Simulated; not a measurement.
# As2K6, PBE: a self-consistent calculation at fixed positions

Program: an electronic-structure code (development build), plane waves with its own PAW datasets. The cell is strained, with displaced atoms. It was generated, and needn't be a real material.

## Input

Lengths are in Å, energies in eV and positions fractional. Keys for the starting density, mixing and convergence are left out.

```yaml
crystal:
  lattice:
    - [5.790717, 0.202944, 0.065621]
    - [-2.719604, 4.716098, -0.019087]
    - [0.116011, 0.028015, 9.877094]
  atoms:
    - { symbol: As, position: [0.348435, 0.656996, 0.238136] }
    - { symbol: As, position: [0.710301, 0.353863, 0.741] }
    - { symbol: K, position: [0.028538, 0.023684, 0.24962] }
    - { symbol: K, position: [0.000714, 0.033224, 0.766399] }
    - { symbol: K, position: [0.350235, 0.710347, 0.574392] }
    - { symbol: K, position: [0.618976, 0.332479, 0.093739] }
    - { symbol: K, position: [0.330406, 0.649463, 0.907455] }
    - { symbol: K, position: [0.659501, 0.304606, 0.421213] }
kpoints:
  mp_grid: { grid: [4, 4, 2], shift: [0.0, 0.0, 0.5] }
magnetization:
  spin_polarized: false
scf:
  occupations: { method: cold, width: 0.0268 }
  lower_state_search: "off"
hamiltonian:
  pseudopotentials: { kind: paw }
  xc: pbe
basis:
  ecutwfc: 420
```

## Result

- Free energy: -18941.0206 eV per cell, -2367.6276 eV per atom (its zero depends on the PAW datasets)
- Energy extrapolated to zero smearing: -18941.0206 eV per cell
- Valence electrons: 84
- k-points at the start of the run: 16
- Spin: not polarised

Electrons near each atom are the smooth valence density's integral over a sphere (radii in Å: As 1.40, K 1.40). The spheres may overlap, only waves up to 11 Å⁻¹ are summed, and the values aren't ionic charges.

| Atom | Electrons |
|---|---|
| As 1 | 13.96 |
| As 2 | 13.94 |
| K 3 | 7.89 |
| K 4 | 7.89 |
| K 5 | 7.86 |
| K 6 | 7.87 |
| K 7 | 7.87 |
| K 8 | 7.87 |

Long-wave Fourier components of the smooth valence density, as its integral over the cell times exp(-iG·r), in electrons:

| h k l | d, Å | Re | Im |
|---|---|---|---|
| 0 0 1 | 9.875 | 0.26 | -0.28 |
| 1 0 0 | 5.117 | -13.6 | -0.34 |
| 0 0 2 | 4.938 | -26.5 | -1.88 |
| 0 1 0 | 4.808 | -13.1 | -2.11 |
| 1 -1 0 | 4.804 | -12.2 | 2.52 |
| 1 0 1 | 4.586 | -12.8 | 2.48 |
| 1 0 -1 | 4.502 | 13.1 | -7.81 |
| 1 -1 1 | 4.349 | 12.8 | -2.79 |
| 0 1 1 | 4.331 | 6.91 | -0.17 |
| 0 1 -1 | 4.316 | -10.8 | 1.43 |
| 1 -1 -1 | 4.292 | -3.94 | 5.29 |
| 1 0 2 | 3.594 | -8.37 | 2.68 |
| 1 0 -2 | 3.514 | -8.89 | -5.14 |
| 1 -1 2 | 3.472 | -8.19 | -0.97 |

This state isn't known to be the ground state.
